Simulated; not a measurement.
# Er2S4Tl2, a composed functional: a self-consistent calculation at fixed positions

Program: an electronic-structure code (development build), plane waves with its own PAW datasets. The cell is strained, with displaced atoms. It was generated, and needn't be a real material.

## Input

Lengths are in Å, energies in eV and positions fractional. Keys for the starting density, mixing and convergence are left out.

```yaml
crystal:
  lattice:
    - [5.95956, 3.378077, 0.048531]
    - [-2.01611, 3.429328, 0.014791]
    - [-1.969407, 1.202373, 7.58325]
  atoms:
    - { symbol: Er, position: [0.987723, 0.949659, 0.010161] }
    - { symbol: Er, position: [0.502924, 0.508864, 0.98563] }
    - { symbol: S, position: [0.10799, 0.610449, 0.787768] }
    - { symbol: S, position: [0.646736, 0.132352, 0.808047] }
    - { symbol: S, position: [0.379268, 0.858455, 0.18711] }
    - { symbol: S, position: [0.868125, 0.391183, 0.21715] }
    - { symbol: Tl, position: [0.235604, 0.258185, 0.481989] }
    - { symbol: Tl, position: [0.752219, 0.748775, 0.501996] }
kpoints:
  mp_grid: { grid: [3, 5, 3], shift: [0.5, 0.0, 0.5] }
magnetization:
  spin_polarized: false
scf:
  occupations: { method: fermi_dirac }
  lower_state_search: standard
hamiltonian:
  pseudopotentials: { kind: paw }
  xc: { exchange: r2scan, correlation: pbesol }
basis:
  ecutwfc: 500
```

## Result

- Free energy: -50808.6200 eV per cell, -6351.0775 eV per atom (its zero depends on the PAW datasets)
- Energy extrapolated to zero smearing: -50808.2565 eV per cell
- Valence electrons: 94
- k-points at the start of the run: 23
- Spin: not polarised

Electrons near each atom are the smooth valence density's integral over a sphere (radii in Å: Er 1.40, S 1.32, Tl 1.40). The spheres may overlap, only waves up to 11 Å⁻¹ are summed, and the values aren't ionic charges.

| Atom | Electrons |
|---|---|
| Er 1 | 19.90 |
| Er 2 | 19.89 |
| S 3 | 5.33 |
| S 4 | 5.44 |
| S 5 | 5.38 |
| S 6 | 5.40 |
| Tl 7 | 11.14 |
| Tl 8 | 11.15 |

Long-wave Fourier components of the smooth valence density, as its integral over the cell times exp(-iG·r), in electrons:

| h k l | d, Å | Re | Im |
|---|---|---|---|
| 0 0 1 | 7.583 | 23.6 | -0.58 |
| 1 0 0 | 6.787 | 1.75 | 3.07 |
| 1 0 -1 | 5.435 | -0.45 | 3.76 |
| 1 0 1 | 4.748 | -3.14 | -0.21 |
| 0 1 1 | 3.854 | 0.12 | 4.04 |
| 0 1 0 | 3.840 | -2.17 | 6.26 |
| 0 0 2 | 3.792 | 37.2 | 2.59 |
| 1 0 -2 | 3.519 | -0.90 | 5.02 |
| 1 -1 -1 | 3.424 | 11.6 | -3.48 |
| 2 0 0 | 3.393 | 15.1 | 0.81 |
| 1 1 0 | 3.372 | 14.2 | 4.46 |
| 1 -1 0 | 3.314 | 33.0 | -1.97 |
| 1 1 1 | 3.284 | 33.2 | 6.09 |
| 2 0 -1 | 3.266 | 33.4 | 1.85 |

This state isn't known to be the ground state.
